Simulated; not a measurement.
# Si2Ba2Zn2, PBE0: a self-consistent calculation at fixed positions

Program: an electronic-structure code (development build), plane waves with its own PAW datasets. The cell is a known structure type with other elements put in, then strained and with its atoms displaced. It was generated, and needn't be a real material.

## Input

Lengths are in Å, energies in eV and positions fractional. Keys for the starting density, mixing and convergence are left out.

```yaml
crystal:
  lattice:
    - [4.488002, -0.006362, 0.013082]
    - [-2.249511, 3.850969, -0.00351]
    - [0.028339, 0.007581, 9.538055]
  atoms:
    - { symbol: Si, position: [0.36782, 0.666581, 0.24902] }
    - { symbol: Si, position: [0.692886, 0.346047, 0.747112] }
    - { symbol: Ba, position: [0.018105, 0.980739, 0.998818] }
    - { symbol: Ba, position: [0.996562, 0.979115, 0.499985] }
    - { symbol: Zn, position: [0.317502, 0.72146, 0.739915] }
    - { symbol: Zn, position: [0.665776, 0.323148, 0.246652] }
kpoints:
  mp_grid: { grid: [3, 3, 1], shift: [0, 0, 0] }
magnetization:
  spin_polarized: false
scf:
  occupations: { method: fermi_dirac }
hamiltonian:
  pseudopotentials: { kind: paw }
  xc: pbe0
basis:
  ecutwfc: 420
```

## Result

The hybrid ran on the mesh above. Its free energy and density were then corrected to a 5×5×2 mesh, by adding the change that a PBE run showed between the two meshes.

- Free energy: -19819.6348 eV per cell, -3303.2725 eV per atom (its zero depends on the PAW datasets)
- Valence electrons: 52
- k-points at the start of the run: 5
- Spin: not polarised

Electrons near each atom are the smooth valence density's integral over a sphere (radii in Å: Si 1.40, Ba 1.40, Zn 1.40). The spheres may overlap, only waves up to 11 Å⁻¹ are summed, and the values aren't ionic charges.

| Atom | Electrons |
|---|---|
| Si 1 | 3.22 |
| Si 2 | 3.26 |
| Ba 3 | 7.36 |
| Ba 4 | 7.36 |
| Zn 5 | 11.30 |
| Zn 6 | 11.25 |

Long-wave Fourier components of the smooth valence density, as the integral over the cell of the density times exp(-iG·r), in electrons:

| h k l | d, Å | Re | Im |
|---|---|---|---|
| 0 0 1 | 9.538 | -0.53 | 0.04 |
| 0 0 2 | 4.769 | -13.2 | -1.77 |
| 1 -1 0 | 3.882 | -4.97 | -3.98 |
| 1 0 0 | 3.872 | -0.84 | -0.48 |
| 0 1 0 | 3.848 | 1.79 | 2.17 |
| 1 -1 1 | 3.601 | -9.51 | -3.94 |
| 1 0 1 | 3.595 | 13.5 | 1.50 |
| 1 -1 -1 | 3.590 | 10.1 | 1.91 |
| 1 0 -1 | 3.580 | -13.3 | -1.39 |
| 0 1 1 | 3.570 | -14.3 | 1.59 |
| 0 1 -1 | 3.566 | 14.4 | -3.10 |
| 0 0 3 | 3.179 | 1.14 | 0.23 |
| 1 -1 2 | 3.017 | 19.6 | 2.14 |
| 1 0 2 | 3.015 | 15.1 | 0.48 |

This state isn't known to be the ground state.
